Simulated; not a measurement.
# O6La2Mo, r2SCAN: a self-consistent calculation at fixed positions

Program: an electronic-structure code (development build), plane waves with its own PAW datasets. The cell is strained, with displaced atoms. It was generated, and needn't be a real material.

## Input

Lengths are in Å, energies in eV and positions fractional. Keys for the starting density, mixing and convergence are left out.

```yaml
crystal:
  lattice:
    - [-0.099391, 4.27961, -0.065807]
    - [4.009646, -0.099391, -0.013562]
    - [1.981644, 2.218778, -8.025496]
  atoms:
    - { symbol: O, position: [0.271769, 0.295388, 0.898656] }
    - { symbol: O, position: [0.633588, 0.21791, 0.140546] }
    - { symbol: O, position: [0.790218, 0.837955, 0.908524] }
    - { symbol: O, position: [0.160357, 0.6664, 0.140736] }
    - { symbol: O, position: [0.751115, 0.213001, 0.511334] }
    - { symbol: O, position: [0.230917, 0.775276, 0.501089] }
    - { symbol: La, position: [0.120216, 0.185073, 0.660667] }
    - { symbol: La, position: [0.816244, 0.848415, 0.359024] }
    - { symbol: Mo, position: [0.489959, 0.51861, 0.019698] }
kpoints:
  mp_grid: { grid: [5, 5, 3], shift: [0.5, 0.0, 0.0] }
magnetization:
  spin_polarized: false
scf:
  occupations: { method: fermi_dirac }
  lower_state_search: "off"
hamiltonian:
  pseudopotentials: { kind: paw }
  xc: r2scan
basis:
  ecutwfc: 500
```

## Result

- Free energy: -20918.9209 eV per cell, -2324.3245 eV per atom (its zero depends on the PAW datasets)
- Energy extrapolated to zero smearing: -20918.9209 eV per cell
- Valence electrons: 72
- k-points at the start of the run: 38
- Spin: not polarised

Electrons near each atom are the smooth valence density's integral over a sphere (radii in Å: O 0.95, La 1.40, Mo 1.40). The spheres may overlap, only waves up to 11 Å⁻¹ are summed, and the values aren't ionic charges.

| Atom | Electrons |
|---|---|
| O 1 | 5.68 |
| O 2 | 5.92 |
| O 3 | 5.91 |
| O 4 | 5.84 |
| O 5 | 5.77 |
| O 6 | 5.74 |
| La 7 | 8.32 |
| La 8 | 8.36 |
| Mo 9 | 14.91 |

Long-wave Fourier components of the smooth valence density, as the integral over the cell of the density times exp(-iG·r), in electrons:

| h k l | d, Å | Re | Im |
|---|---|---|---|
| 0 0 1 | 7.983 | 6.86 | -2.78 |
| 1 0 1 | 4.162 | -6.65 | 1.61 |
| 1 0 0 | 4.096 | -2.06 | 0.05 |
| 0 0 2 | 3.991 | 17.7 | -3.10 |
| 0 1 1 | 3.893 | -5.65 | 2.51 |
| 0 1 0 | 3.879 | -1.82 | -0.61 |
| 1 0 2 | 3.385 | -16.0 | 2.51 |
| 1 0 -1 | 3.282 | -17.2 | -4.94 |
| 0 1 2 | 3.213 | -13.8 | 7.61 |
| 0 1 -1 | 3.189 | -19.0 | -2.13 |
| 1 -1 0 | 2.996 | 6.50 | 3.14 |
| 1 1 1 | 2.855 | 5.57 | -0.30 |
| 1 -1 1 | 2.820 | 9.69 | 10.3 |
| 1 -1 -1 | 2.790 | 16.6 | -9.70 |

This state isn't known to be the ground state.
